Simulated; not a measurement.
# Pb2Cs2Cd4Br2, r2SCAN: a self-consistent calculation at fixed positions

Program: an electronic-structure code (development build), plane waves with its own PAW datasets. The cell is a known structure type with other elements put in, at an estimated volume. It was generated, and needn't be a real material.

## Input

Lengths are in Å, energies in eV and positions fractional. Keys for the starting density, mixing and convergence are left out.

```yaml
crystal:
  lattice:
    - [5.342272, 0.0, 0.0]
    - [0.0, 14.418003, 0.0]
    - [-0.193405, 0.0, 4.853462]
  atoms:
    - { symbol: Pb, position: [0.0, 0.0, 0.5] }
    - { symbol: Pb, position: [0.0, 0.5, 0.5] }
    - { symbol: Cs, position: [0.35556, 0.25, 0.48626] }
    - { symbol: Cs, position: [0.64444, 0.75, 0.51374] }
    - { symbol: Cd, position: [0.99848, 0.14368, 0.00569] }
    - { symbol: Cd, position: [0.00152, 0.64368, 0.99431] }
    - { symbol: Cd, position: [0.00152, 0.85632, 0.99431] }
    - { symbol: Cd, position: [0.99848, 0.35632, 0.00569] }
    - { symbol: Br, position: [0.5, 0.0, 0.5] }
    - { symbol: Br, position: [0.5, 0.5, 0.5] }
kpoints:
  mp_grid: { grid: [4, 2, 4], shift: [0.0, 0.0, 0.5] }
magnetization:
  spin_polarized: false
scf:
  occupations: { method: fermi_dirac, width: 0.0358 }
  lower_state_search: "off"
hamiltonian:
  pseudopotentials: { kind: paw }
  xc: r2scan
basis:
  ecutwfc: 500
```

## Result

- Free energy: -73873.3397 eV per cell, -7387.3340 eV per atom (its zero depends on the PAW datasets)
- Energy extrapolated to zero smearing: -73873.3289 eV per cell
- Valence electrons: 140
- k-points at the start of the run: 16
- Spin: not polarised

Electrons near each atom are the smooth valence density's integral over a sphere (radii in Å: Pb 1.40, Cs 1.40, Cd 1.40, Br 1.40). The spheres may overlap, only waves up to 11 Å⁻¹ are summed, and the values aren't ionic charges.

| Atom | Electrons |
|---|---|
| Pb 1 | 12.06 |
| Pb 2 | 12.06 |
| Cs 3 | 6.70 |
| Cs 4 | 6.70 |
| Cd 5 | 18.67 |
| Cd 6 | 18.67 |
| Cd 7 | 18.67 |
| Cd 8 | 18.67 |
| Br 9 | 6.21 |
| Br 10 | 6.21 |

Long-wave Fourier components of the smooth valence density, as its integral over the cell times exp(-iG·r), in electrons:

| h k l | d, Å | Re | Im |
|---|---|---|---|
| 0 2 0 | 7.209 | 5.41 | 0.00 |
| 1 0 0 | 5.338 | 74.0 | 0.00 |
| 1 1 0 | 5.006 | -8.59 | 0.00 |
| 1 -1 0 | 5.006 | 8.59 | 0.00 |
| 0 0 1 | 4.854 | 24.7 | 0.00 |
| 0 1 1 | 4.600 | -2.78 | 0.00 |
| 0 1 -1 | 4.600 | 2.78 | 0.00 |
| 1 2 0 | 4.290 | 1.68 | 0.00 |
| 1 -2 0 | 4.290 | 1.68 | 0.00 |
| 0 2 1 | 4.026 | -33.1 | 0.00 |
| 0 2 -1 | 4.026 | -33.1 | 0.00 |
| 1 0 -1 | 3.664 | 56.0 | 0.00 |
| 0 4 0 | 3.604 | -20.0 | 0.00 |
| 1 3 0 | 3.572 | 6.51 | 0.00 |

This state isn't known to be the ground state.
